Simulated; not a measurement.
# F6KZrCs2, r2SCAN: a self-consistent calculation at fixed positions

Program: an electronic-structure code (development build), plane waves with its own PAW datasets. The cell is a known structure type with other elements put in, then strained and with its atoms displaced. It was generated, and needn't be a real material.

## Input

Lengths are in Å, energies in eV and positions fractional. Keys for the starting density, mixing and convergence are left out.

```yaml
crystal:
  lattice:
    - [-0.030909, 4.568025, 4.514435]
    - [4.551791, -0.029575, 4.5131]
    - [4.537532, 4.552431, -0.015316]
  atoms:
    - { symbol: F, position: [0.788266, 0.199337, 0.281079] }
    - { symbol: F, position: [0.185408, 0.828185, 0.212968] }
    - { symbol: F, position: [0.230117, 0.777513, 0.795006] }
    - { symbol: F, position: [0.820735, 0.187896, 0.810543] }
    - { symbol: F, position: [0.220238, 0.21003, 0.790786] }
    - { symbol: F, position: [0.805092, 0.753245, 0.223202] }
    - { symbol: K, position: [0.491532, 0.452324, 0.53291] }
    - { symbol: Zr, position: [0.991061, 0.034989, 0.021732] }
    - { symbol: Cs, position: [0.240354, 0.25372, 0.254662] }
    - { symbol: Cs, position: [0.745678, 0.72739, 0.801968] }
kpoints:
  mp_grid: { grid: [4, 4, 4], shift: [0.5, 0.5, 0.5] }
magnetization:
  spin_polarized: false
scf:
  occupations: { method: fermi_dirac }
  lower_state_search: "off"
hamiltonian:
  pseudopotentials: { kind: paw }
  xc: r2scan
basis:
  ecutwfc: 500
```

## Result

- Free energy: -21979.5512 eV per cell, -2197.9551 eV per atom (its zero depends on the PAW datasets)
- Energy extrapolated to zero smearing: -21979.4739 eV per cell
- Valence electrons: 81
- k-points at the start of the run: 32
- Spin: not polarised

Electrons near each atom are the smooth valence density's integral over a sphere (radii in Å: F 0.96, K 1.40, Zr 1.40, Cs 1.40). The spheres may overlap, only waves up to 11 Å⁻¹ are summed, and the values aren't ionic charges.

| Atom | Electrons |
|---|---|
| F 1 | 6.81 |
| F 2 | 6.90 |
| F 3 | 6.73 |
| F 4 | 6.90 |
| F 5 | 6.86 |
| F 6 | 6.74 |
| K 7 | 7.93 |
| Zr 8 | 11.82 |
| Cs 9 | 6.70 |
| Cs 10 | 6.70 |

Long-wave Fourier components of the smooth valence density, as its integral over the cell times exp(-iG·r), in electrons:

| h k l | d, Å | Re | Im |
|---|---|---|---|
| 1 0 0 | 5.274 | 13.4 | -0.36 |
| 0 1 0 | 5.272 | 11.5 | -3.84 |
| 0 0 1 | 5.251 | 11.0 | -0.63 |
| 1 1 1 | 5.227 | 8.14 | -4.37 |
| 1 0 1 | 4.575 | 20.0 | -4.71 |
| 0 1 1 | 4.560 | 17.0 | 0.37 |
| 1 1 0 | 4.521 | 17.6 | -1.27 |
| 1 -1 0 | 3.246 | 11.6 | -0.76 |
| 0 1 -1 | 3.221 | 9.15 | 5.16 |
| 1 0 -1 | 3.217 | 8.20 | 3.07 |
| 1 1 2 | 3.214 | 9.65 | 1.81 |
| 2 1 1 | 3.211 | 10.4 | -1.59 |
| 1 2 1 | 3.205 | 6.61 | -2.64 |
| 1 -1 1 | 2.764 | -2.90 | 1.31 |

This state isn't known to be the ground state.
